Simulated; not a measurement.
# PaNa3F8, PBE: a self-consistent calculation at fixed positions

Program: an electronic-structure code (development build), plane waves with its own PAW datasets. The cell matches entry 4337364 of the Crystallography Open Database, at 1.041 times its volume per atom.

## Input

Lengths are in Å, energies in eV and positions fractional. Keys for the starting density, mixing and convergence are left out.

```yaml
crystal:
  lattice:
    - [0.0, 5.514554, 0.0]
    - [5.514554, 0.0, 0.0]
    - [2.757277, 2.757277, -5.49692]
  atoms:
    - { symbol: Pa, position: [0.0, 0.0, 0.0] }
    - { symbol: Na, position: [0.25, 0.75, 0.5] }
    - { symbol: Na, position: [0.75, 0.25, 0.5] }
    - { symbol: Na, position: [0.5, 0.5, 0.0] }
    - { symbol: F, position: [0.35021, 0.35021, 0.76618] }
    - { symbol: F, position: [0.35021, 0.88361, 0.76618] }
    - { symbol: F, position: [0.88361, 0.88361, 0.76618] }
    - { symbol: F, position: [0.88361, 0.35021, 0.76618] }
    - { symbol: F, position: [0.64979, 0.11639, 0.23382] }
    - { symbol: F, position: [0.64979, 0.64979, 0.23382] }
    - { symbol: F, position: [0.11639, 0.64979, 0.23382] }
    - { symbol: F, position: [0.11639, 0.11639, 0.23382] }
kpoints:
  mp_grid: { grid: [4, 4, 4], shift: [0.0, 0.0, 0.0] }
magnetization:
  spin_polarized: false
scf:
  occupations: { method: fermi_dirac }
  lower_state_search: "off"
hamiltonian:
  pseudopotentials: { kind: paw }
  xc: pbe
basis:
  ecutwfc: 420
```

## Result

- Free energy: -24591.9953 eV per cell, -2049.3329 eV per atom (its zero depends on the PAW datasets)
- Energy extrapolated to zero smearing: -24591.9953 eV per cell
- Valence electrons: 96
- k-points at the start of the run: 13
- Spin: not polarised

Electrons near each atom are the smooth valence density's integral over a sphere (radii in Å: Pa 1.40, Na 1.40, F 0.96). The spheres may overlap, only waves up to 11 Å⁻¹ are summed, and the values aren't ionic charges.

| Atom | Electrons |
|---|---|
| Pa 1 | 9.74 |
| Na 2 | 8.29 |
| Na 3 | 8.29 |
| Na 4 | 8.28 |
| F 5 | 6.72 |
| F 6 | 6.72 |
| F 7 | 6.72 |
| F 8 | 6.72 |
| F 9 | 6.72 |
| F 10 | 6.72 |
| F 11 | 6.72 |
| F 12 | 6.72 |

Long-wave Fourier components of the smooth valence density, as its integral over the cell times exp(-iG·r), in electrons:

| h k l | d, Å | Re | Im |
|---|---|---|---|
| 0 0 1 | 5.497 | 6.39 | 0.00 |
| 0 1 0 | 4.929 | 4.57 | 0.00 |
| 0 1 1 | 4.929 | 4.57 | 0.00 |
| 1 0 0 | 4.929 | 4.57 | 0.00 |
| 1 0 1 | 4.929 | 4.57 | 0.00 |
| 1 1 1 | 3.899 | -0.12 | 0.00 |
| 1 -1 0 | 3.899 | -0.12 | 0.00 |
| 1 1 0 | 3.180 | 25.7 | 0.00 |
| 1 1 2 | 3.180 | 25.7 | 0.00 |
| 1 -1 1 | 3.180 | 25.7 | 0.00 |
| 1 -1 -1 | 3.180 | 25.7 | 0.00 |
| 0 1 2 | 3.052 | -4.73 | 0.00 |
| 0 1 -1 | 3.052 | -4.73 | 0.00 |
| 1 0 2 | 3.052 | -4.73 | 0.00 |

This state isn't known to be the ground state.
